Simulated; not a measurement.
# V2Ir2, a composed functional: a self-consistent calculation at fixed positions

Program: an electronic-structure code (development build), plane waves with its own PAW datasets. The cell is a crystal's, with a point defect. It was generated, and needn't be a real material.

## Input

Lengths are in Å, energies in eV and positions fractional. Keys for the starting density, mixing and convergence are left out.

```yaml
crystal:
  lattice:
    - [3.064986, -0.076704, -2.91707]
    - [-0.075516, 3.036594, 0.001189]
    - [3.131159, -0.074327, 2.983242]
  atoms:
    - { symbol: V, position: [0.984375, 0.009521, 0.995139] }
    - { symbol: Ir, position: [0.524279, 0.033879, 0.532492] }
    - { symbol: V, position: [0.060558, 0.51222, 0.538845] }
    - { symbol: Ir, position: [0.475528, 0.465589, 0.991097] }
kpoints:
  mp_grid: { grid: [4, 6, 4], shift: [0.5, 0.0, 0.5] }
magnetization:
  spin_polarized: false
scf:
  occupations: { method: fermi_dirac }
  lower_state_search: "off"
hamiltonian:
  pseudopotentials: { kind: paw }
  xc: { exchange: { pbe: 0.64, b88: 0.36 }, correlation: pbe }
basis:
  ecutwfc: 420
```

## Result

- Free energy: -29728.2423 eV per cell, -7432.0606 eV per atom (its zero depends on the PAW datasets)
- Energy extrapolated to zero smearing: -29728.1548 eV per cell
- Valence electrons: 60
- k-points at the start of the run: 48
- Spin: not polarised

Electrons near each atom are the smooth valence density's integral over a sphere (radii in Å: V 1.40, Ir 1.40). The spheres may overlap, only waves up to 11 Å⁻¹ are summed, and the values aren't ionic charges.

| Atom | Electrons |
|---|---|
| V 1 | 12.57 |
| Ir 2 | 16.37 |
| V 3 | 12.63 |
| Ir 4 | 16.37 |

Long-wave Fourier components of the smooth valence density, as its integral over the cell times exp(-iG·r), in electrons:

| h k l | d, Å | Re | Im |
|---|---|---|---|
| 0 0 1 | 4.318 | 0.55 | 6.18 |
| 1 0 0 | 4.224 | -5.66 | -2.83 |
| 1 0 1 | 3.095 | 1.15 | 0.44 |
| 0 1 0 | 3.034 | 0.01 | -4.17 |
| 1 0 -1 | 2.950 | 0.09 | 1.21 |
| 0 1 -1 | 2.522 | -1.93 | -0.70 |
| 1 -1 0 | 2.506 | 0.24 | 2.29 |
| 0 1 1 | 2.445 | -1.08 | -1.36 |
| 1 1 0 | 2.425 | 0.70 | 8.94 |
| 1 -1 1 | 2.222 | 25.2 | -3.14 |
| 0 0 2 | 2.159 | 23.9 | -4.36 |
| 1 -1 -1 | 2.116 | 24.2 | 1.30 |
| 1 1 1 | 2.115 | 21.5 | -4.26 |
| 1 1 -1 | 2.113 | 24.0 | -0.31 |

This state isn't known to be the ground state.
